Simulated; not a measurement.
# Ta6Al2C4, r2SCAN: a self-consistent calculation at fixed positions

Program: an electronic-structure code (development build), plane waves with its own PAW datasets. The cell is strained, with displaced atoms. It was generated, and needn't be a real material.

## Input

Lengths are in Å, energies in eV and positions fractional. Keys for the starting density, mixing and convergence are left out.

```yaml
crystal:
  lattice:
    - [1.658034, 2.791097, 0.019133]
    - [-1.525524, 2.714591, -0.04085]
    - [0.371461, -0.077647, 19.764011]
  atoms:
    - { symbol: Ta, position: [0.288047, 0.317533, 0.135922] }
    - { symbol: Ta, position: [0.680341, 0.686986, 0.642916] }
    - { symbol: Ta, position: [0.303053, 0.288376, 0.359541] }
    - { symbol: Ta, position: [0.707493, 0.708905, 0.868062] }
    - { symbol: Ta, position: [0.005311, 0.980795, 0.496994] }
    - { symbol: Ta, position: [0.959225, 0.062152, 0.993421] }
    - { symbol: Al, position: [0.961337, 0.988428, 0.758799] }
    - { symbol: Al, position: [0.041537, 0.903649, 0.255902] }
    - { symbol: C, position: [0.640737, 0.677106, 0.07091] }
    - { symbol: C, position: [0.38878, 0.330116, 0.56211] }
    - { symbol: C, position: [0.661146, 0.655489, 0.432027] }
    - { symbol: C, position: [0.362727, 0.321875, 0.921426] }
kpoints:
  mp_grid: { grid: [6, 7, 1], shift: [0.0, 0.0, 0.0] }
magnetization:
  spin_polarized: false
scf:
  occupations: { method: fermi_dirac, width: 0.1076 }
  lower_state_search: "off"
hamiltonian:
  pseudopotentials: { kind: paw }
  xc: r2scan
basis:
  ecutwfc: 500
```

## Result

- Free energy: -61757.7829 eV per cell, -5146.4819 eV per atom (its zero depends on the PAW datasets)
- Energy extrapolated to zero smearing: -61757.7199 eV per cell
- Valence electrons: 100
- k-points at the start of the run: 22
- Spin: not polarised

Electrons near each atom are the smooth valence density's integral over a sphere (radii in Å: Ta 1.40, Al 1.40, C 1.06). The spheres may overlap, only waves up to 11 Å⁻¹ are summed, and the values aren't ionic charges.

| Atom | Electrons |
|---|---|
| Ta 1 | 11.21 |
| Ta 2 | 11.00 |
| Ta 3 | 11.23 |
| Ta 4 | 11.66 |
| Ta 5 | 11.42 |
| Ta 6 | 11.28 |
| Al 7 | 2.15 |
| Al 8 | 2.18 |
| C 9 | 3.92 |
| C 10 | 3.88 |
| C 11 | 3.96 |
| C 12 | 4.17 |

Long-wave Fourier components of the smooth valence density, as the integral over the cell of the density times exp(-iG·r), in electrons:

| h k l | d, Å | Re | Im |
|---|---|---|---|
| 0 0 1 | 19.753 | 0.79 | 0.23 |
| 0 0 2 | 9.876 | 20.8 | 2.49 |
| 0 0 3 | 6.584 | 0.24 | 0.94 |
| 0 0 4 | 4.938 | -16.9 | 3.02 |
| 0 0 5 | 3.951 | -5.39 | 1.02 |
| 0 0 6 | 3.292 | 17.3 | 1.05 |
| 0 0 7 | 2.822 | -1.24 | 0.44 |
| 1 0 0 | 2.812 | -0.73 | 1.59 |
| 1 0 1 | 2.795 | -13.9 | 1.10 |
| 1 0 -1 | 2.773 | 15.2 | 2.43 |
| 1 1 0 | 2.750 | -9.34 | -0.35 |
| 1 1 -1 | 2.728 | -8.48 | -1.19 |
| 1 0 2 | 2.725 | 7.85 | 3.13 |
| 1 1 1 | 2.721 | 5.76 | 0.27 |

This state isn't known to be the ground state.
